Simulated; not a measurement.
# Cd2Cu2Si8, BLYP: a self-consistent calculation at fixed positions

Program: an electronic-structure code (development build), plane waves with its own PAW datasets. The cell is a known structure type with other elements put in, then strained and with its atoms displaced. It was generated, and needn't be a real material.

## Input

Lengths are in Å, energies in eV and positions fractional. Keys for the starting density, mixing and convergence are left out.

```yaml
crystal:
  lattice:
    - [-0.03738, 5.764055, -0.031445]
    - [5.692096, -0.03738, -0.209812]
    - [3.030554, 2.893791, -5.822909]
  atoms:
    - { symbol: Cd, position: [0.268144, 0.251169, 0.507577] }
    - { symbol: Cd, position: [0.719194, 0.748938, 0.514754] }
    - { symbol: Cu, position: [0.496384, 0.006942, 0.003864] }
    - { symbol: Cu, position: [0.987206, 0.497873, 0.001569] }
    - { symbol: Si, position: [0.782495, 0.291863, 0.783249] }
    - { symbol: Si, position: [0.307642, 0.460143, 0.721599] }
    - { symbol: Si, position: [0.446312, 0.946413, 0.741149] }
    - { symbol: Si, position: [0.919423, 0.825306, 0.755987] }
    - { symbol: Si, position: [0.678093, 0.550904, 0.263877] }
    - { symbol: Si, position: [0.182482, 0.692981, 0.23862] }
    - { symbol: Si, position: [0.052069, 0.196867, 0.261049] }
    - { symbol: Si, position: [0.548825, 0.04184, 0.273367] }
kpoints:
  mp_grid: { grid: [4, 4, 3], shift: [0.0, 0.0, 0.5] }
magnetization:
  spin_polarized: false
scf:
  occupations: { method: fermi_dirac }
  lower_state_search: "off"
hamiltonian:
  pseudopotentials: { kind: paw }
  xc: blyp
basis:
  ecutwfc: 420
```

## Result

- Free energy: -34908.0371 eV per cell, -2909.0031 eV per atom (its zero depends on the PAW datasets)
- Energy extrapolated to zero smearing: -34907.9586 eV per cell
- Valence electrons: 110
- k-points at the start of the run: 26
- Spin: not polarised

Electrons near each atom are the smooth valence density's integral over a sphere (radii in Å: Cd 1.40, Cu 1.40, Si 1.40). The spheres may overlap, only waves up to 11 Å⁻¹ are summed, and the values aren't ionic charges.

| Atom | Electrons |
|---|---|
| Cd 1 | 19.51 |
| Cd 2 | 19.50 |
| Cu 3 | 19.83 |
| Cu 4 | 19.52 |
| Si 5 | 4.13 |
| Si 6 | 3.58 |
| Si 7 | 3.58 |
| Si 8 | 3.55 |
| Si 9 | 3.58 |
| Si 10 | 3.58 |
| Si 11 | 3.53 |
| Si 12 | 3.56 |

Long-wave Fourier components of the smooth valence density, as its integral over the cell times exp(-iG·r), in electrons:

| h k l | d, Å | Re | Im |
|---|---|---|---|
| 0 0 1 | 5.691 | -0.80 | 1.82 |
| 0 1 1 | 5.237 | -0.58 | -0.67 |
| 1 0 1 | 5.166 | 4.74 | 1.22 |
| 1 0 0 | 5.118 | -5.98 | 1.21 |
| 0 1 0 | 4.941 | 0.16 | -0.85 |
| 1 -1 0 | 4.074 | -3.79 | -0.42 |
| 1 1 1 | 4.018 | -3.76 | -1.40 |
| 1 -1 -1 | 3.383 | -59.1 | -6.10 |
| 1 1 2 | 3.378 | -58.5 | 2.76 |
| 0 1 2 | 3.266 | 1.46 | -1.14 |
| 1 -1 1 | 3.246 | -58.7 | -0.78 |
| 1 1 0 | 3.194 | -57.3 | -1.95 |
| 1 0 2 | 3.186 | -4.20 | 1.53 |
| 1 0 -1 | 3.152 | 5.49 | 1.74 |

This state isn't known to be the ground state.
